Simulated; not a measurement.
# GaTiCo2, a composed functional: a self-consistent calculation at fixed positions

Program: an electronic-structure code (development build), plane waves with its own PAW datasets. The cell matches entry 1524094 of the Crystallography Open Database, at 1.031 times its volume per atom.

## Input

Lengths are in Å, energies in eV and positions fractional. Keys for the starting density, mixing and convergence are left out.

```yaml
crystal:
  lattice:
    - [0.0, 2.95151, 2.95151]
    - [2.95151, 0.0, 2.95151]
    - [2.95151, 2.95151, 0.0]
  atoms:
    - { symbol: Ga, position: [0.0, 0.0, 0.0] }
    - { symbol: Ti, position: [0.5, 0.5, 0.5], spin: 1.0 }
    - { symbol: Co, position: [0.25, 0.25, 0.25], spin: -3.0 }
    - { symbol: Co, position: [0.75, 0.75, 0.75], spin: 3.0 }
kpoints:
  mp_grid: { grid: [5, 5, 5], shift: [0, 0, 0] }
magnetization:
  spin_polarized: true
scf:
  occupations: { method: fermi_dirac }
hamiltonian:
  pseudopotentials: { kind: paw }
  xc:
    exchange: pbe
    correlation: pbe
    exx: { coeff: 0.219, omega: 0.313 }
basis:
  ecutwfc: 420
```

## Result

- Free energy: -16533.1193 eV per cell, -4133.2798 eV per atom (its zero depends on the PAW datasets)
- Energy extrapolated to zero smearing: -16533.0837 eV per cell
- Valence electrons: 59
- k-points at the start of the run: 10
- Spin: collinear
- Total spin moment of the cell: about -1.4 μB

Electrons near each atom are the smooth valence density's integral over a sphere (radii in Å: Ga 1.40, Ti 1.40, Co 1.39). The spheres may overlap, only waves up to 11 Å⁻¹ are summed, and the values aren't ionic charges. The spin moments are the program's own, from other spheres that don't overlap.

| Atom | Electrons | Spin moment, μB |
|---|---|---|
| Ga 1 | 12.54 | 0.04 |
| Ti 2 | 11.29 | 0.70 |
| Co 3 | 16.97 | -1.35 |
| Co 4 | 16.97 | -1.35 |

Long-wave Fourier components of the smooth valence density, as its integral over the cell times exp(-iG·r), in electrons:

| h k l | d, Å | Re | Im |
|---|---|---|---|
| 0 1 0 | 3.408 | 1.75 | 0.00 |
| 1 0 0 | 3.408 | 1.75 | 0.00 |
| 0 0 1 | 3.408 | 1.75 | 0.00 |
| 1 1 1 | 3.408 | 1.75 | 0.00 |
| 0 1 1 | 2.951 | -8.89 | 0.00 |
| 1 0 1 | 2.951 | -8.89 | 0.00 |
| 1 1 0 | 2.951 | -8.89 | 0.00 |
| 1 -1 0 | 2.087 | 32.0 | 0.00 |
| 0 1 -1 | 2.087 | 32.0 | 0.00 |
| 1 0 -1 | 2.087 | 32.0 | 0.00 |
| 1 2 1 | 2.087 | 32.0 | 0.00 |
| 2 1 1 | 2.087 | 32.0 | 0.00 |
| 1 1 2 | 2.087 | 32.0 | 0.00 |
| 1 -1 1 | 1.780 | 2.27 | 0.00 |

This state isn't known to be the ground state.
